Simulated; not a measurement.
# Tl4Cl4, r2SCAN: a self-consistent calculation at fixed positions

Program: an electronic-structure code (development build), plane waves with its own PAW datasets. The cell is a known structure type with other elements put in, at an estimated volume. It was generated, and needn't be a real material.

## Input

Lengths are in Å, energies in eV and positions fractional. Keys for the starting density, mixing and convergence are left out.

```yaml
crystal:
  lattice:
    - [6.757805, 0.0, 0.0]
    - [0.0, 6.084903, 0.0]
    - [0.0, 0.0, 5.746101]
  atoms:
    - { symbol: Tl, position: [0.255, 0.0096, 0.25] }
    - { symbol: Tl, position: [0.745, 0.9904, 0.75] }
    - { symbol: Tl, position: [0.255, 0.4904, 0.75] }
    - { symbol: Tl, position: [0.745, 0.5096, 0.25] }
    - { symbol: Cl, position: [0.8593, 0.0628, 0.25] }
    - { symbol: Cl, position: [0.1407, 0.9372, 0.75] }
    - { symbol: Cl, position: [0.8593, 0.4372, 0.75] }
    - { symbol: Cl, position: [0.1407, 0.5628, 0.25] }
kpoints:
  mp_grid: { grid: [3, 3, 3], shift: [0.5, 0.0, 0.5] }
magnetization:
  spin_polarized: false
scf:
  occupations: { method: fermi_dirac }
  lower_state_search: "off"
hamiltonian:
  pseudopotentials: { kind: paw }
  xc: r2scan
basis:
  ecutwfc: 500
```

## Result

- Free energy: -50176.9288 eV per cell, -6272.1161 eV per atom (its zero depends on the PAW datasets)
- Energy extrapolated to zero smearing: -50176.9288 eV per cell
- Valence electrons: 80
- k-points at the start of the run: 8
- Spin: not polarised

Electrons near each atom are the smooth valence density's integral over a sphere (radii in Å: Tl 1.40, Cl 1.28). The spheres may overlap, only waves up to 11 Å⁻¹ are summed, and the values aren't ionic charges.

| Atom | Electrons |
|---|---|
| Tl 1 | 11.19 |
| Tl 2 | 11.19 |
| Tl 3 | 11.19 |
| Tl 4 | 11.19 |
| Cl 5 | 6.25 |
| Cl 6 | 6.25 |
| Cl 7 | 6.25 |
| Cl 8 | 6.25 |

Long-wave Fourier components of the smooth valence density, as the integral over the cell of the density times exp(-iG·r), in electrons:

| h k l | d, Å | Re | Im |
|---|---|---|---|
| 1 0 0 | 6.758 | 14.1 | 0.00 |
| 1 1 0 | 4.522 | 3.85 | 0.00 |
| 1 -1 0 | 4.522 | -3.85 | 0.00 |
| 1 1 1 | 3.554 | -19.9 | 0.00 |
| 1 1 -1 | 3.554 | 19.9 | 0.00 |
| 1 -1 1 | 3.554 | -19.9 | 0.00 |
| 1 -1 -1 | 3.554 | 19.9 | 0.00 |
| 2 0 0 | 3.379 | -34.2 | 0.00 |
| 0 2 0 | 3.042 | 38.2 | 0.00 |
| 2 1 0 | 2.954 | 5.46 | 0.00 |
| 2 -1 0 | 2.954 | -5.46 | 0.00 |
| 0 0 2 | 2.873 | -39.9 | 0.00 |
| 1 2 0 | 2.774 | 4.54 | 0.00 |
| 1 -2 0 | 2.774 | 4.54 | 0.00 |

This state isn't known to be the ground state.
